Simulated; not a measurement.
# KCsO6N3, PBE: a self-consistent calculation at fixed positions

Program: an electronic-structure code (development build), plane waves with its own PAW datasets. The cell is a known structure type with other elements put in, at an estimated volume. It was generated, and needn't be a real material.

## Input

Lengths are in Å, energies in eV and positions fractional. Keys for the starting density, mixing and convergence are left out.

```yaml
crystal:
  lattice:
    - [3.970764, 2.292523, 3.184303]
    - [-3.970764, 2.292523, 3.184303]
    - [0.0, -4.585046, 3.184303]
  atoms:
    - { symbol: K, position: [0.6396, 0.6395, 0.6396] }
    - { symbol: Cs, position: [0.1096, 0.1095, 0.1096] }
    - { symbol: O, position: [0.9275, 0.1641, 0.6814] }
    - { symbol: O, position: [0.6814, 0.9275, 0.1641] }
    - { symbol: O, position: [0.1641, 0.6814, 0.9275] }
    - { symbol: "N", position: [0.1245, 0.1745, 0.5631] }
    - { symbol: "N", position: [0.5631, 0.1245, 0.1745] }
    - { symbol: "N", position: [0.1745, 0.5631, 0.1245] }
    - { symbol: O, position: [0.3232, 0.1657, 0.6846] }
    - { symbol: O, position: [0.6846, 0.3232, 0.1657] }
    - { symbol: O, position: [0.1657, 0.6846, 0.3232] }
kpoints:
  mp_grid: { grid: [3, 3, 3], shift: [0.0, 0.0, 0.0] }
magnetization:
  spin_polarized: false
scf:
  occupations: { method: fermi_dirac, width: 0.0367 }
  lower_state_search: "off"
hamiltonian:
  pseudopotentials: { kind: paw }
  xc: pbe
basis:
  ecutwfc: 420
```

## Result

- Free energy: -11754.4397 eV per cell, -1068.5854 eV per atom (its zero depends on the PAW datasets)
- Energy extrapolated to zero smearing: -11754.4199 eV per cell
- Valence electrons: 69
- k-points at the start of the run: 14
- Spin: not polarised

Electrons near each atom are the smooth valence density's integral over a sphere (radii in Å: K 1.40, Cs 1.40, O 0.95, N 1.02). The spheres may overlap, only waves up to 11 Å⁻¹ are summed, and the values aren't ionic charges.

| Atom | Electrons |
|---|---|
| K 1 | 7.77 |
| Cs 2 | 6.90 |
| O 3 | 5.86 |
| O 4 | 5.86 |
| O 5 | 5.86 |
| N 6 | 5.74 |
| N 7 | 5.74 |
| N 8 | 5.74 |
| O 9 | 5.84 |
| O 10 | 5.84 |
| O 11 | 5.84 |

Long-wave Fourier components of the smooth valence density, as its integral over the cell times exp(-iG·r), in electrons:

| h k l | d, Å | Re | Im |
|---|---|---|---|
| 0 0 1 | 5.582 | 4.97 | -5.73 |
| 0 1 0 | 5.582 | 4.96 | -5.73 |
| 1 0 0 | 5.582 | 4.97 | -5.73 |
| 0 1 -1 | 3.971 | -1.68 | 3.04 |
| 1 0 -1 | 3.971 | -1.68 | -3.03 |
| 1 -1 0 | 3.971 | -1.68 | 3.02 |
| 1 1 0 | 3.923 | 2.97 | 0.96 |
| 0 1 1 | 3.923 | 2.97 | 0.96 |
| 1 0 1 | 3.923 | 2.97 | 0.96 |
| 1 1 -1 | 3.236 | -11.3 | 14.5 |
| 1 -1 1 | 3.236 | -11.3 | 14.5 |
| 1 -1 -1 | 3.236 | -11.3 | -14.5 |
| 1 1 1 | 3.184 | 17.3 | 8.42 |
| 0 0 2 | 2.791 | -9.46 | -21.2 |

This state isn't known to be the ground state.
